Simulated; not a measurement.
# Tl2Se2, r2SCAN with spin-orbit coupling: a self-consistent calculation at fixed positions

Program: an electronic-structure code (development build), plane waves with its own PAW datasets. The cell is a known structure type with other elements put in, at an estimated volume. It was generated, and needn't be a real material.

## Input

Lengths are in Å, energies in eV and positions fractional. Keys for the starting density, mixing and convergence are left out.

```yaml
crystal:
  lattice:
    - [3.061638, 2.913408, 0.0]
    - [3.061638, -2.913408, 0.0]
    - [0.994886, 0.0, -11.367053]
  atoms:
    - { symbol: Tl, position: [0.8018, 0.8018, 0.3518] }
    - { symbol: Tl, position: [0.1982, 0.1982, 0.6482] }
    - { symbol: Se, position: [0.7311, 0.7311, 0.5971] }
    - { symbol: Se, position: [0.2689, 0.2689, 0.4029] }
kpoints:
  mp_grid: { grid: [4, 4, 2], shift: [0.5, 0.5, 0.0] }
magnetization:
  noncollinear: true
  spin_orbit: true
scf:
  occupations: { method: fermi_dirac }
hamiltonian:
  pseudopotentials: { kind: paw_fr }
  xc: r2scan
basis:
  ecutwfc: 500
```

## Result

- Free energy: -33801.1930 eV per cell, -8450.2983 eV per atom (its zero depends on the PAW datasets)
- Energy extrapolated to zero smearing: -33801.1309 eV per cell
- Valence electrons: 58
- k-points at the start of the run: 12
- Spin: spinor wavefunctions, with every site's spin moment under 0.01 μB

Electrons near each atom are the smooth valence density's integral over a sphere (radii in Å: Tl 1.40, Se 1.40). The spheres may overlap, only waves up to 11 Å⁻¹ are summed, and the values aren't ionic charges.

| Atom | Electrons |
|---|---|
| Tl 1 | 11.20 |
| Tl 2 | 11.20 |
| Se 3 | 14.91 |
| Se 4 | 14.91 |

Long-wave Fourier components of the smooth valence density, as the integral over the cell of the density times exp(-iG·r), in electrons:

| h k l | d, Å | Re | Im |
|---|---|---|---|
| 0 0 1 | 11.367 | -40.2 | 0.00 |
| 0 0 2 | 5.684 | 3.59 | 0.00 |
| 0 1 0 | 4.213 | 2.74 | 0.00 |
| 1 0 0 | 4.213 | 2.74 | 0.00 |
| 0 1 1 | 4.031 | -1.94 | 0.00 |
| 1 0 1 | 4.031 | -1.94 | 0.00 |
| 0 1 -1 | 3.875 | 0.27 | 0.00 |
| 1 0 -1 | 3.875 | 0.27 | 0.00 |
| 0 0 3 | 3.789 | 22.5 | 0.00 |
| 0 1 2 | 3.487 | 5.31 | 0.00 |
| 1 0 2 | 3.487 | 5.31 | 0.00 |
| 0 1 -2 | 3.291 | -10.1 | 0.00 |
| 1 0 -2 | 3.291 | -10.1 | 0.00 |
| 1 1 0 | 3.050 | -32.5 | 0.00 |

This state isn't known to be the ground state.
